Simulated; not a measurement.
# Cs2Li2S2O8, r2SCAN: a self-consistent calculation at fixed positions

Program: an electronic-structure code (development build), plane waves with its own PAW datasets. The cell is a known structure type with other elements put in, at an estimated volume. It was generated, and needn't be a real material.

## Input

Lengths are in Å, energies in eV and positions fractional. Keys for the starting density, mixing and convergence are left out.

```yaml
crystal:
  lattice:
    - [2.727205, 4.723654, 0.0]
    - [-2.727205, 4.723654, 0.0]
    - [0.0, 0.0, 9.066568]
  atoms:
    - { symbol: Cs, position: [0.0, 0.0, 0.0] }
    - { symbol: Cs, position: [0.0, 0.0, 0.5] }
    - { symbol: Li, position: [0.33333, 0.33334, 0.311] }
    - { symbol: Li, position: [0.66667, 0.66666, 0.811] }
    - { symbol: S, position: [0.33333, 0.33334, 0.70785] }
    - { symbol: S, position: [0.66667, 0.66666, 0.20785] }
    - { symbol: O, position: [0.33333, 0.33334, 0.5411] }
    - { symbol: O, position: [0.66667, 0.66666, 0.0411] }
    - { symbol: O, position: [0.3589, 0.0622, 0.7615] }
    - { symbol: O, position: [0.9378, 0.4211, 0.2615] }
    - { symbol: O, position: [0.5789, 0.3589, 0.7615] }
    - { symbol: O, position: [0.6411, 0.9378, 0.2615] }
    - { symbol: O, position: [0.0622, 0.5789, 0.7615] }
    - { symbol: O, position: [0.4211, 0.6411, 0.2615] }
kpoints:
  mp_grid: { grid: [4, 4, 2], shift: [0.0, 0.0, 0.0] }
magnetization:
  spin_polarized: false
scf:
  occupations: { method: gaussian, width: 0.2634 }
  lower_state_search: "off"
hamiltonian:
  pseudopotentials: { kind: paw }
  xc: r2scan
basis:
  ecutwfc: 500
```

## Result

- Free energy: -18150.0564 eV per cell, -1296.4326 eV per atom (its zero depends on the PAW datasets)
- Energy extrapolated to zero smearing: -18150.0564 eV per cell
- Valence electrons: 84
- k-points at the start of the run: 8
- Spin: not polarised

Electrons near each atom are the smooth valence density's integral over a sphere (radii in Å: Cs 1.40, Li 1.40, S 1.32, O 0.95). The spheres may overlap, only waves up to 11 Å⁻¹ are summed, and the values aren't ionic charges.

| Atom | Electrons |
|---|---|
| Cs 1 | 6.71 |
| Cs 2 | 6.71 |
| Li 3 | 3.12 |
| Li 4 | 3.12 |
| S 5 | 9.75 |
| S 6 | 9.75 |
| O 7 | 5.92 |
| O 8 | 5.92 |
| O 9 | 5.95 |
| O 10 | 5.95 |
| O 11 | 5.95 |
| O 12 | 5.95 |
| O 13 | 5.95 |
| O 14 | 5.95 |

Long-wave Fourier components of the smooth valence density, as its integral over the cell times exp(-iG·r), in electrons:

| h k l | d, Å | Re | Im |
|---|---|---|---|
| 0 1 0 | 4.724 | -6.79 | 0.00 |
| 1 0 0 | 4.724 | -6.79 | 0.00 |
| 1 1 0 | 4.724 | -6.79 | 0.00 |
| 0 0 2 | 4.533 | -21.5 | -1.30 |
| 0 1 1 | 4.189 | 11.8 | 11.3 |
| 0 1 -1 | 4.189 | -11.8 | 11.3 |
| 1 0 1 | 4.189 | 11.8 | 11.3 |
| 1 0 -1 | 4.189 | -11.8 | 11.3 |
| 1 1 1 | 4.189 | -11.8 | -11.3 |
| 1 1 -1 | 4.189 | 11.8 | -11.3 |
| 0 1 2 | 3.271 | 12.0 | 1.47 |
| 0 1 -2 | 3.271 | 12.0 | -1.47 |
| 1 0 2 | 3.271 | 12.0 | 1.47 |
| 1 0 -2 | 3.271 | 12.0 | -1.47 |

This state isn't known to be the ground state.
